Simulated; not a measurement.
# Y6NaSe8, a composed functional: a self-consistent calculation at fixed positions

Program: an electronic-structure code (development build), plane waves with its own PAW datasets. The cell is a known structure type with other elements put in, at an estimated volume. It was generated, and needn't be a real material.

## Input

Lengths are in Å, energies in eV and positions fractional. Keys for the starting density, mixing and convergence are left out.

```yaml
crystal:
  lattice:
    - [5.160758, 2.979567, 4.211129]
    - [-5.160758, 2.979567, 4.211129]
    - [0.0, -5.959133, 4.211129]
  atoms:
    - { symbol: "Y", position: [0.4154, 0.5592, 0.2329] }
    - { symbol: "Y", position: [0.2329, 0.4154, 0.5592] }
    - { symbol: "Y", position: [0.5592, 0.2329, 0.4154] }
    - { symbol: "Y", position: [0.5846, 0.4408, 0.7671] }
    - { symbol: "Y", position: [0.7671, 0.5846, 0.4408] }
    - { symbol: "Y", position: [0.4408, 0.7671, 0.5846] }
    - { symbol: Na, position: [0.0, 0.0, 0.0] }
    - { symbol: Se, position: [0.7559, 0.3755, 0.1187] }
    - { symbol: Se, position: [0.1187, 0.7559, 0.3755] }
    - { symbol: Se, position: [0.3755, 0.1187, 0.7559] }
    - { symbol: Se, position: [0.2441, 0.6245, 0.8813] }
    - { symbol: Se, position: [0.8813, 0.2441, 0.6245] }
    - { symbol: Se, position: [0.6245, 0.8813, 0.2441] }
    - { symbol: Se, position: [0.2288, 0.2288, 0.2288] }
    - { symbol: Se, position: [0.7712, 0.7712, 0.7712] }
kpoints:
  mp_grid: { grid: [3, 3, 3], shift: [0.5, 0.5, 0.5] }
magnetization:
  spin_polarized: false
scf:
  occupations: { method: fermi_dirac }
  lower_state_search: "off"
hamiltonian:
  pseudopotentials: { kind: paw }
  xc:
    exchange: { pbe: { weight: 1.0, kappa: 0.621, mu: 0.2202 } }
    correlation: lda
basis:
  ecutwfc: 420
```

## Result

- Free energy: -68881.3956 eV per cell, -4592.0930 eV per atom (its zero depends on the PAW datasets)
- Energy extrapolated to zero smearing: -68881.2935 eV per cell
- Valence electrons: 203
- k-points at the start of the run: 6
- Spin: not polarised

Electrons near each atom are the smooth valence density's integral over a sphere (radii in Å: Y 1.40, Na 1.40, Se 1.40). The spheres may overlap, only waves up to 11 Å⁻¹ are summed, and the values aren't ionic charges.

| Atom | Electrons |
|---|---|
| Y 1 | 9.13 |
| Y 2 | 9.13 |
| Y 3 | 9.13 |
| Y 4 | 9.13 |
| Y 5 | 9.13 |
| Y 6 | 9.13 |
| Na 7 | 8.15 |
| Se 8 | 15.15 |
| Se 9 | 15.15 |
| Se 10 | 15.15 |
| Se 11 | 15.15 |
| Se 12 | 15.15 |
| Se 13 | 15.15 |
| Se 14 | 15.16 |
| Se 15 | 15.16 |

Long-wave Fourier components of the smooth valence density, as its integral over the cell times exp(-iG·r), in electrons:

| h k l | d, Å | Re | Im |
|---|---|---|---|
| 0 0 1 | 7.297 | -17.5 | 0.00 |
| 0 1 0 | 7.297 | -17.5 | 0.00 |
| 1 0 0 | 7.297 | -17.5 | 0.00 |
| 0 1 -1 | 5.161 | 5.42 | 0.00 |
| 1 0 -1 | 5.161 | 5.42 | 0.00 |
| 1 -1 0 | 5.161 | 5.42 | 0.00 |
| 0 1 1 | 5.159 | 2.22 | 0.00 |
| 1 0 1 | 5.159 | 2.22 | 0.00 |
| 1 1 0 | 5.159 | 2.22 | 0.00 |
| 1 1 -1 | 4.213 | 9.72 | 0.00 |
| 1 -1 1 | 4.213 | 9.72 | 0.00 |
| 1 -1 -1 | 4.213 | 9.72 | 0.00 |
| 1 1 1 | 4.211 | 8.21 | 0.00 |
| 0 0 2 | 3.648 | -35.7 | 0.00 |

This state isn't known to be the ground state.
